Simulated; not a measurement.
# YBr6LiCs2, r2SCAN: a self-consistent calculation at fixed positions

Program: an electronic-structure code (development build), plane waves with its own PAW datasets. The cell is a known structure type with other elements put in, at an estimated volume. It was generated, and needn't be a real material.

## Input

Lengths are in Å, energies in eV and positions fractional. Keys for the starting density, mixing and convergence are left out.

```yaml
crystal:
  lattice:
    - [0.0, 5.410103, 5.410103]
    - [5.410103, 0.0, 5.410103]
    - [5.410103, 5.410103, 0.0]
  atoms:
    - { symbol: "Y", position: [0.0, 0.0, 0.0] }
    - { symbol: Br, position: [0.74954, 0.25046, 0.25046] }
    - { symbol: Br, position: [0.25046, 0.74954, 0.25046] }
    - { symbol: Br, position: [0.25046, 0.74954, 0.74954] }
    - { symbol: Br, position: [0.74954, 0.25046, 0.74954] }
    - { symbol: Br, position: [0.25046, 0.25046, 0.74954] }
    - { symbol: Br, position: [0.74954, 0.74954, 0.25046] }
    - { symbol: Li, position: [0.5, 0.5, 0.5] }
    - { symbol: Cs, position: [0.25, 0.25, 0.25] }
    - { symbol: Cs, position: [0.75, 0.75, 0.75] }
kpoints:
  mp_grid: { grid: [3, 3, 3], shift: [0.0, 0.0, 0.0] }
magnetization:
  spin_polarized: false
scf:
  occupations: { method: fermi_dirac }
  lower_state_search: "off"
hamiltonian:
  pseudopotentials: { kind: paw }
  xc: r2scan
basis:
  ecutwfc: 500
```

## Result

- Free energy: -32214.6343 eV per cell, -3221.4634 eV per atom (its zero depends on the PAW datasets)
- Energy extrapolated to zero smearing: -32214.6343 eV per cell
- Valence electrons: 74
- k-points at the start of the run: 4
- Spin: not polarised

Electrons near each atom are the smooth valence density's integral over a sphere (radii in Å: Y 1.40, Br 1.40, Li 1.40, Cs 1.40). The spheres may overlap, only waves up to 11 Å⁻¹ are summed, and the values aren't ionic charges.

| Atom | Electrons |
|---|---|
| Y 1 | 8.88 |
| Br 2 | 6.18 |
| Br 3 | 6.18 |
| Br 4 | 6.18 |
| Br 5 | 6.18 |
| Br 6 | 6.18 |
| Br 7 | 6.18 |
| Li 8 | 2.55 |
| Cs 9 | 6.68 |
| Cs 10 | 6.68 |

Long-wave Fourier components of the smooth valence density, as the integral over the cell of the density times exp(-iG·r), in electrons:

| h k l | d, Å | Re | Im |
|---|---|---|---|
| 0 0 1 | 6.247 | 6.21 | 0.00 |
| 0 1 0 | 6.247 | 6.21 | 0.00 |
| 1 0 0 | 6.247 | 6.21 | 0.00 |
| 1 1 1 | 6.247 | 6.21 | 0.00 |
| 0 1 1 | 5.410 | 9.12 | 0.00 |
| 1 0 1 | 5.410 | 9.12 | 0.00 |
| 1 1 0 | 5.410 | 9.12 | 0.00 |
| 0 1 -1 | 3.825 | 9.03 | 0.00 |
| 1 0 -1 | 3.825 | 9.03 | 0.00 |
| 1 1 2 | 3.825 | 9.03 | 0.00 |
| 1 -1 0 | 3.825 | 9.03 | 0.00 |
| 1 2 1 | 3.825 | 9.03 | 0.00 |
| 2 1 1 | 3.825 | 9.03 | 0.00 |
| 0 1 2 | 3.262 | 3.82 | 0.00 |

This state isn't known to be the ground state.
